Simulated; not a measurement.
# Ni8Lu7, r2SCAN: a self-consistent calculation at fixed positions

Program: an electronic-structure code (development build), plane waves with its own PAW datasets. The system is an isolated atom, molecule or cluster in a periodic box.

## Input

Lengths are in Å, energies in eV and positions fractional. Keys for the starting density, mixing and convergence are left out.

```yaml
crystal:
  lattice:
    - [14.457432, 0.0, 0.0]
    - [0.0, 14.457432, 0.0]
    - [0.0, 0.0, 14.457432]
  atoms:
    - { symbol: Ni, position: [0.388596416, 0.388596416, 0.388596416] }
    - { symbol: Ni, position: [0.388596416, 0.388596416, 0.611403584] }
    - { symbol: Ni, position: [0.388596416, 0.611403584, 0.388596416] }
    - { symbol: Ni, position: [0.388596416, 0.611403584, 0.611403584] }
    - { symbol: Lu, position: [0.277192831, 0.5, 0.5] }
    - { symbol: Ni, position: [0.611403584, 0.388596416, 0.388596416] }
    - { symbol: Ni, position: [0.611403584, 0.388596416, 0.611403584] }
    - { symbol: Lu, position: [0.5, 0.277192831, 0.5] }
    - { symbol: Ni, position: [0.611403584, 0.611403584, 0.388596416] }
    - { symbol: Lu, position: [0.5, 0.5, 0.277192831] }
    - { symbol: Ni, position: [0.611403584, 0.611403584, 0.611403584] }
    - { symbol: Lu, position: [0.5, 0.5, 0.5] }
    - { symbol: Lu, position: [0.5, 0.5, 0.722807169] }
    - { symbol: Lu, position: [0.5, 0.722807169, 0.5] }
    - { symbol: Lu, position: [0.722807169, 0.5, 0.5] }
kpoints:
  mp_grid: { grid: [1, 1, 1], shift: [0.0, 0.0, 0.0] }
magnetization:
  spin_polarized: false
scf:
  occupations: { method: gaussian, width: 0.0464 }
  lower_state_search: "off"
hamiltonian:
  pseudopotentials: { kind: paw }
  xc: r2scan
basis:
  ecutwfc: 500
```

## Result

- Free energy: -149950.8012 eV per cell, -9996.7201 eV per atom (its zero depends on the PAW datasets)
- Energy extrapolated to zero smearing: -149950.7881 eV per cell
- Valence electrons: 319
- k-points at the start of the run: 1
- Spin: not polarised

Electrons near each atom are the smooth valence density's integral over a sphere (radii in Å: Ni 1.38, Lu 1.40). The spheres may overlap, only waves up to 11 Å⁻¹ are summed, and the values aren't ionic charges.

| Atom | Electrons |
|---|---|
| Ni 1 | 17.38 |
| Ni 2 | 17.38 |
| Ni 3 | 17.38 |
| Ni 4 | 17.38 |
| Lu 5 | 22.77 |
| Ni 6 | 17.38 |
| Ni 7 | 17.38 |
| Lu 8 | 22.77 |
| Ni 9 | 17.38 |
| Lu 10 | 22.77 |
| Ni 11 | 17.38 |
| Lu 12 | 23.06 |
| Lu 13 | 22.77 |
| Lu 14 | 22.77 |
| Lu 15 | 22.77 |

Long-wave Fourier components of the smooth valence density, as its integral over the cell times exp(-iG·r), in electrons:

| h k l | d, Å | Re | Im |
|---|---|---|---|
| 0 0 1 | 14.457 | -239 | 0.00 |
| 0 1 0 | 14.457 | -239 | 0.00 |
| 1 0 0 | 14.457 | -239 | 0.00 |
| 0 1 1 | 10.223 | 171 | 0.00 |
| 0 1 -1 | 10.223 | 171 | 0.00 |
| 1 0 1 | 10.223 | 171 | 0.00 |
| 1 0 -1 | 10.223 | 171 | 0.00 |
| 1 1 0 | 10.223 | 171 | 0.00 |
| 1 -1 0 | 10.223 | 171 | 0.00 |
| 1 1 1 | 8.347 | -110 | 0.00 |
| 1 1 -1 | 8.347 | -110 | 0.00 |
| 1 -1 1 | 8.347 | -110 | 0.00 |
| 1 -1 -1 | 8.347 | -110 | 0.00 |
| 0 0 2 | 7.229 | 94.3 | 0.00 |

This state isn't known to be the ground state.
